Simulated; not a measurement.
# Br6HfCs2, PBE with spin-orbit coupling: a self-consistent calculation at fixed positions

Program: an electronic-structure code (development build), plane waves with its own PAW datasets. The cell is a known structure type with other elements put in, at an estimated volume. It was generated, and needn't be a real material.

## Input

Lengths are in Å, energies in eV and positions fractional. Keys for the starting density, mixing and convergence are left out.

```yaml
crystal:
  lattice:
    - [0.0, 5.435054, 5.435054]
    - [5.435054, 0.0, 5.435054]
    - [5.435054, 5.435054, 0.0]
  atoms:
    - { symbol: Br, position: [0.7563, 0.2437, 0.2437] }
    - { symbol: Br, position: [0.2437, 0.7563, 0.2437] }
    - { symbol: Br, position: [0.2437, 0.7563, 0.7563] }
    - { symbol: Br, position: [0.7563, 0.2437, 0.7563] }
    - { symbol: Br, position: [0.2437, 0.2437, 0.7563] }
    - { symbol: Br, position: [0.7563, 0.7563, 0.2437] }
    - { symbol: Hf, position: [0.0, 0.0, 0.0] }
    - { symbol: Cs, position: [0.25, 0.25, 0.25] }
    - { symbol: Cs, position: [0.75, 0.75, 0.75] }
kpoints:
  mp_grid: { grid: [3, 3, 3], shift: [0.0, 0.0, 0.0] }
magnetization:
  noncollinear: true
  spin_orbit: true
scf:
  occupations: { method: fermi_dirac }
hamiltonian:
  pseudopotentials: { kind: paw_fr }
  xc: pbe
basis:
  ecutwfc: 420
```

## Result

- Free energy: -43806.4384 eV per cell, -4867.3820 eV per atom (its zero depends on the PAW datasets)
- Energy extrapolated to zero smearing: -43806.4384 eV per cell
- Valence electrons: 86
- k-points at the start of the run: 4
- Spin: spinor wavefunctions, with every site's spin moment under 0.01 μB

Electrons near each atom are the smooth valence density's integral over a sphere (radii in Å: Br 1.40, Hf 1.40, Cs 1.40). The spheres may overlap, only waves up to 11 Å⁻¹ are summed, and the values aren't ionic charges.

| Atom | Electrons |
|---|---|
| Br 1 | 6.11 |
| Br 2 | 6.11 |
| Br 3 | 6.11 |
| Br 4 | 6.11 |
| Br 5 | 6.11 |
| Br 6 | 6.11 |
| Hf 7 | 23.78 |
| Cs 8 | 6.68 |
| Cs 9 | 6.68 |

Long-wave Fourier components of the smooth valence density, as its integral over the cell times exp(-iG·r), in electrons:

| h k l | d, Å | Re | Im |
|---|---|---|---|
| 0 0 1 | 6.276 | 24.5 | 0.00 |
| 0 1 0 | 6.276 | 24.5 | 0.00 |
| 1 0 0 | 6.276 | 24.5 | 0.00 |
| 1 1 1 | 6.276 | 24.5 | 0.00 |
| 0 1 1 | 5.435 | 20.9 | 0.00 |
| 1 0 1 | 5.435 | 20.9 | 0.00 |
| 1 1 0 | 5.435 | 20.9 | 0.00 |
| 0 1 -1 | 3.843 | 20.4 | 0.00 |
| 1 0 -1 | 3.843 | 20.4 | 0.00 |
| 1 1 2 | 3.843 | 20.4 | 0.00 |
| 1 2 1 | 3.843 | 20.4 | 0.00 |
| 1 -1 0 | 3.843 | 20.4 | 0.00 |
| 2 1 1 | 3.843 | 20.4 | 0.00 |
| 0 1 2 | 3.277 | 17.9 | 0.00 |

This state isn't known to be the ground state.
